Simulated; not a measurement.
# Mo2Au8K2, r2SCAN: a self-consistent calculation at fixed positions

Program: an electronic-structure code (development build), plane waves with its own PAW datasets. The cell is a slab in vacuum. It was generated, and needn't be a real material.

## Input

Lengths are in Å, energies in eV and positions fractional. Keys for the starting density, mixing and convergence are left out.

```yaml
crystal:
  lattice:
    - [6.001722, 0.0, 0.0]
    - [-0.055973, 7.459409, 0.0]
    - [0.0, 0.0, 21.90138766]
  atoms:
    - { symbol: Mo, position: [0.230088, 0.501673, 0.57502644] }
    - { symbol: Mo, position: [0.730654, 0.500561, 0.43692911] }
    - { symbol: Au, position: [0.086575, 0.27036, 0.40520446] }
    - { symbol: Au, position: [0.632038, 0.283164, 0.61189674] }
    - { symbol: Au, position: [0.360484, 0.283568, 0.47442583] }
    - { symbol: Au, position: [0.896323, 0.279862, 0.53392023] }
    - { symbol: Au, position: [0.42043, 0.731725, 0.38810326] }
    - { symbol: Au, position: [0.890863, 0.721773, 0.60016087] }
    - { symbol: Au, position: [0.112621, 0.706619, 0.46010045] }
    - { symbol: Au, position: [0.605071, 0.679596, 0.53603003] }
    - { symbol: K, position: [0.270097, 0.992092, 0.57200223] }
    - { symbol: K, position: [0.770332, 0.985561, 0.43031483] }
kpoints:
  mp_grid: { grid: [3, 3, 1], shift: [0.0, 0.5, 0.0] }
magnetization:
  spin_polarized: false
scf:
  occupations: { method: gaussian, width: 0.1529 }
  lower_state_search: "off"
hamiltonian:
  pseudopotentials: { kind: paw }
  xc: r2scan
efield:
  axis: 3
  dipole_correction: true
  amplitude: 0.123
basis:
  ecutwfc: 500
```

## Result

- Free energy: -118313.0732 eV per cell, -9859.4228 eV per atom (its zero depends on the PAW datasets)
- Energy extrapolated to zero smearing: -118312.9841 eV per cell
- Valence electrons: 198
- k-points at the start of the run: 5
- Spin: not polarised

Electrons near each atom are the smooth valence density's integral over a sphere (radii in Å: Mo 1.40, Au 1.40, K 1.40). The spheres may overlap, only waves up to 11 Å⁻¹ are summed, and the values aren't ionic charges.

| Atom | Electrons |
|---|---|
| Mo 1 | 12.22 |
| Mo 2 | 12.24 |
| Au 3 | 18.07 |
| Au 4 | 17.91 |
| Au 5 | 18.10 |
| Au 6 | 18.02 |
| Au 7 | 17.88 |
| Au 8 | 18.08 |
| Au 9 | 17.89 |
| Au 10 | 18.15 |
| K 11 | 7.89 |
| K 12 | 7.92 |

Long-wave Fourier components of the smooth valence density, as its integral over the cell times exp(-iG·r), in electrons:

| h k l | d, Å | Re | Im |
|---|---|---|---|
| 0 0 1 | 21.901 | -174 | 2.05 |
| 0 0 2 | 10.951 | 113 | -2.79 |
| 0 1 0 | 7.459 | -39.2 | -0.21 |
| 0 0 3 | 7.301 | -39.0 | 1.70 |
| 0 1 1 | 7.061 | 39.3 | -1.88 |
| 0 1 -1 | 7.061 | 31.3 | 3.92 |
| 0 1 2 | 6.165 | -29.5 | 1.45 |
| 0 1 -2 | 6.165 | -20.6 | -7.53 |
| 1 0 0 | 6.002 | 3.42 | 2.93 |
| 1 0 1 | 5.788 | -21.5 | -1.20 |
| 1 0 -1 | 5.788 | 12.9 | -2.33 |
| 0 0 4 | 5.475 | -19.8 | 0.73 |
| 1 0 2 | 5.263 | 32.1 | -1.08 |
| 1 0 -2 | 5.263 | -20.3 | -0.97 |

This state isn't known to be the ground state.
